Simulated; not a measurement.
# K2Yb2B2S8, r2SCAN: a self-consistent calculation at fixed positions

Program: an electronic-structure code (development build), plane waves with its own PAW datasets. The cell is a known structure type with other elements put in, then strained and with its atoms displaced. It was generated, and needn't be a real material.

## Input

Lengths are in Å, energies in eV and positions fractional. Keys for the starting density, mixing and convergence are left out.

```yaml
crystal:
  lattice:
    - [6.22038, -0.011768, 0.034827]
    - [-0.012217, 6.390753, 0.002611]
    - [-2.575887, 0.008203, 8.08197]
  atoms:
    - { symbol: K, position: [0.268423, 0.183715, 0.065673] }
    - { symbol: K, position: [0.7295, 0.688368, 0.936605] }
    - { symbol: Yb, position: [0.233618, 0.170123, 0.550684] }
    - { symbol: Yb, position: [0.776511, 0.665564, 0.452083] }
    - { symbol: B, position: [0.216708, 0.69962, 0.326854] }
    - { symbol: B, position: [0.77775, 0.201608, 0.673266] }
    - { symbol: S, position: [0.018392, 0.437134, 0.296668] }
    - { symbol: S, position: [0.98476, 0.944337, 0.703558] }
    - { symbol: S, position: [0.974405, 0.938494, 0.280392] }
    - { symbol: S, position: [0.02165, 0.428079, 0.719624] }
    - { symbol: S, position: [0.582619, 0.20104, 0.83293] }
    - { symbol: S, position: [0.412226, 0.700121, 0.165484] }
    - { symbol: S, position: [0.420819, 0.76398, 0.568768] }
    - { symbol: S, position: [0.566077, 0.254209, 0.42958] }
kpoints:
  mp_grid: { grid: [3, 3, 3], shift: [0.5, 0.5, 0.5] }
magnetization:
  spin_polarized: false
scf:
  occupations: { method: cold, width: 0.2054 }
  lower_state_search: standard
hamiltonian:
  pseudopotentials: { kind: paw }
  xc: r2scan
basis:
  ecutwfc: 500
```

## Result

- Free energy: -38270.5481 eV per cell, -2733.6106 eV per atom (its zero depends on the PAW datasets)
- Energy extrapolated to zero smearing: -38270.6003 eV per cell
- Valence electrons: 120
- k-points at the start of the run: 14
- Spin: not polarised

Electrons near each atom are the smooth valence density's integral over a sphere (radii in Å: K 1.40, Yb 1.40, B 1.15, S 1.32). The spheres may overlap, only waves up to 11 Å⁻¹ are summed, and the values aren't ionic charges.

| Atom | Electrons |
|---|---|
| K 1 | 7.83 |
| K 2 | 7.82 |
| Yb 3 | 22.01 |
| Yb 4 | 21.96 |
| B 5 | 2.63 |
| B 6 | 2.66 |
| S 7 | 5.35 |
| S 8 | 5.33 |
| S 9 | 5.31 |
| S 10 | 5.34 |
| S 11 | 5.29 |
| S 12 | 5.26 |
| S 13 | 5.29 |
| S 14 | 5.31 |

Long-wave Fourier components of the smooth valence density, as its integral over the cell times exp(-iG·r), in electrons:

| h k l | d, Å | Re | Im |
|---|---|---|---|
| 0 0 1 | 8.096 | -39.7 | 0.24 |
| 0 1 0 | 6.391 | 0.15 | -0.78 |
| 1 0 0 | 5.937 | 6.92 | -0.67 |
| 1 0 -1 | 5.660 | -9.24 | 0.74 |
| 0 1 1 | 5.018 | 13.8 | 8.10 |
| 0 1 -1 | 5.014 | -13.1 | -7.24 |
| 1 -1 0 | 4.357 | 34.2 | -20.8 |
| 1 1 0 | 4.342 | -35.7 | -19.1 |
| 1 -1 -1 | 4.245 | -17.3 | 14.9 |
| 1 1 -1 | 4.229 | 18.6 | 13.1 |
| 1 0 1 | 4.224 | -5.73 | -0.07 |
| 0 0 2 | 4.048 | 24.9 | -0.63 |
| 1 0 -2 | 3.936 | 21.9 | -0.32 |
| 1 -1 1 | 3.527 | -16.9 | 13.1 |

This state isn't known to be the ground state.
